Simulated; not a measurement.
# Bi2IO4Lu, a composed functional: a self-consistent calculation at fixed positions

Program: an electronic-structure code (development build), plane waves with its own PAW datasets. The cell is strained, with displaced atoms. It was generated, and needn't be a real material.

## Input

Lengths are in Å, energies in eV and positions fractional. Keys for the starting density, mixing and convergence are left out.

```yaml
crystal:
  lattice:
    - [3.786971, 0.025906, -0.017594]
    - [0.025906, 3.824467, 0.032816]
    - [-0.043374, 0.080903, 9.643434]
  atoms:
    - { symbol: Bi, position: [0.493741, 0.489207, 0.730727] }
    - { symbol: Bi, position: [0.490031, 0.51793, 0.254303] }
    - { symbol: I, position: [0.01176, 0.992007, 0.491702] }
    - { symbol: O, position: [0.494055, 0.010191, 0.86616] }
    - { symbol: O, position: [0.995635, 0.494904, 0.860948] }
    - { symbol: O, position: [0.510287, 0.992269, 0.13883] }
    - { symbol: O, position: [0.013044, 0.503117, 0.129907] }
    - { symbol: Lu, position: [0.00503, 0.996192, 0.995573] }
kpoints:
  mp_grid: { grid: [5, 5, 2], shift: [0.0, 0.5, 0.0] }
magnetization:
  spin_polarized: false
scf:
  occupations: { method: fermi_dirac }
  lower_state_search: "off"
hamiltonian:
  pseudopotentials: { kind: paw }
  xc: { exchange: r2scan, correlation: pbe }
basis:
  ecutwfc: 500
```

## Result

- Free energy: -49368.1473 eV per cell, -6171.0184 eV per atom (its zero depends on the PAW datasets)
- Energy extrapolated to zero smearing: -49368.1473 eV per cell
- Valence electrons: 96
- k-points at the start of the run: 26
- Spin: not polarised

Electrons near each atom are the smooth valence density's integral over a sphere (radii in Å: Bi 1.40, I 1.40, O 0.95, Lu 1.40). The spheres may overlap, only waves up to 11 Å⁻¹ are summed, and the values aren't ionic charges.

| Atom | Electrons |
|---|---|
| Bi 1 | 12.64 |
| Bi 2 | 12.76 |
| I 3 | 15.17 |
| O 4 | 5.74 |
| O 5 | 5.74 |
| O 6 | 5.78 |
| O 7 | 5.77 |
| Lu 8 | 23.00 |

Long-wave Fourier components of the smooth valence density, as its integral over the cell times exp(-iG·r), in electrons:

| h k l | d, Å | Re | Im |
|---|---|---|---|
| 0 0 1 | 9.642 | 21.3 | -0.18 |
| 0 0 2 | 4.821 | 9.77 | 0.52 |
| 0 1 0 | 3.824 | 12.3 | 1.35 |
| 1 0 0 | 3.787 | 12.2 | -2.61 |
| 0 1 1 | 3.575 | 10.9 | -0.52 |
| 1 0 -1 | 3.536 | 9.06 | -0.10 |
| 0 1 -1 | 3.534 | 6.41 | 0.16 |
| 1 0 1 | 3.513 | 8.58 | 0.50 |
| 0 0 3 | 3.214 | -4.83 | 0.08 |
| 0 1 2 | 3.021 | 43.2 | 4.14 |
| 1 0 -2 | 2.991 | 42.8 | -3.88 |
| 0 1 -2 | 2.971 | 41.6 | -2.93 |
| 1 0 2 | 2.965 | 42.5 | 2.75 |
| 1 1 0 | 2.709 | 22.4 | 0.42 |

This state isn't known to be the ground state.
